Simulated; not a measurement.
# Cs4H8Mg2Tl2F3, r2SCAN: a self-consistent calculation at fixed positions

Program: an electronic-structure code (development build), plane waves with its own PAW datasets. The cell is a stack of two films. It was generated, and needn't be a real material.

## Input

Lengths are in Å, energies in eV and positions fractional. Keys for the starting density, mixing and convergence are left out.

```yaml
crystal:
  lattice:
    - [4.287674, 0.008778, 0.029261]
    - [-0.008778, -4.224303, 0.005194]
    - [0.131258, -0.023301, 19.006988]
  atoms:
    - { symbol: Cs, position: [0.803357, 0.715966, 0.158324] }
    - { symbol: Cs, position: [0.312177, 0.199763, 0.535612] }
    - { symbol: Cs, position: [0.307473, 0.210054, 0.318915] }
    - { symbol: Cs, position: [0.805095, 0.714611, 0.695624] }
    - { symbol: H, position: [0.315906, 0.70315, 0.053549] }
    - { symbol: H, position: [0.807883, 0.222508, 0.426467] }
    - { symbol: H, position: [0.805071, 0.211305, 0.049478] }
    - { symbol: H, position: [0.305148, 0.714381, 0.430468] }
    - { symbol: Mg, position: [0.278301, 0.21887, 0.050416] }
    - { symbol: Mg, position: [0.80408, 0.712848, 0.427433] }
    - { symbol: H, position: [0.823008, 0.699354, 0.323167] }
    - { symbol: H, position: [0.303125, 0.211692, 0.700564] }
    - { symbol: H, position: [0.302303, 0.214081, 0.155689] }
    - { symbol: H, position: [0.783365, 0.693807, 0.530048] }
    - { symbol: Tl, position: [0.87342, 0.004737, 0.83189] }
    - { symbol: Tl, position: [0.381605, 0.5137, 0.944067] }
    - { symbol: F, position: [0.372955, 0.991261, 0.944376] }
    - { symbol: F, position: [0.880058, 0.497274, 0.944213] }
    - { symbol: F, position: [0.380215, 0.503162, 0.828832] }
kpoints:
  mp_grid: { grid: [4, 4, 1], shift: [0.0, 0.5, 0.5] }
magnetization:
  spin_polarized: false
scf:
  occupations: { method: fermi_dirac, width: 0.0139 }
  lower_state_search: "off"
hamiltonian:
  pseudopotentials: { kind: paw }
  xc: r2scan
basis:
  ecutwfc: 500
```

## Result

- Free energy: -52071.5068 eV per cell, -2740.6056 eV per atom (its zero depends on the PAW datasets)
- Energy extrapolated to zero smearing: -52071.5068 eV per cell
- Valence electrons: 111
- k-points at the start of the run: 8
- Spin: not polarised

Electrons near each atom are the smooth valence density's integral over a sphere (radii in Å: Cs 1.40, H 0.66, Mg 1.40, Tl 1.40, F 0.96). The spheres may overlap, only waves up to 11 Å⁻¹ are summed, and the values aren't ionic charges.

| Atom | Electrons |
|---|---|
| Cs 1 | 6.71 |
| Cs 2 | 6.71 |
| Cs 3 | 6.72 |
| Cs 4 | 6.73 |
| H 5 | 0.65 |
| H 6 | 0.66 |
| H 7 | 0.65 |
| H 8 | 0.65 |
| Mg 9 | 9.05 |
| Mg 10 | 8.92 |
| H 11 | 0.65 |
| H 12 | 0.61 |
| H 13 | 0.65 |
| H 14 | 0.65 |
| Tl 15 | 11.17 |
| Tl 16 | 11.63 |
| F 17 | 6.80 |
| F 18 | 6.75 |
| F 19 | 6.69 |

Long-wave Fourier components of the smooth valence density, as its integral over the cell times exp(-iG·r), in electrons:

| h k l | d, Å | Re | Im |
|---|---|---|---|
| 0 0 1 | 19.006 | 23.7 | 11.8 |
| 0 0 2 | 9.503 | 17.8 | 24.2 |
| 0 0 3 | 6.335 | -1.24 | 1.75 |
| 0 0 4 | 4.751 | -2.74 | 7.57 |
| 1 0 0 | 4.287 | -3.85 | -4.39 |
| 0 1 0 | 4.224 | -6.27 | 0.76 |
| 1 0 1 | 4.195 | -8.10 | -13.7 |
| 1 0 -1 | 4.170 | -4.92 | -12.7 |
| 0 1 1 | 4.126 | -7.64 | -8.74 |
| 0 1 -1 | 4.122 | -3.45 | -6.67 |
| 1 0 2 | 3.928 | -8.96 | -13.4 |
| 1 0 -2 | 3.888 | -4.78 | -10.0 |
| 0 1 2 | 3.864 | -11.0 | -9.88 |
| 0 1 -2 | 3.857 | -1.71 | -1.11 |

This state isn't known to be the ground state.
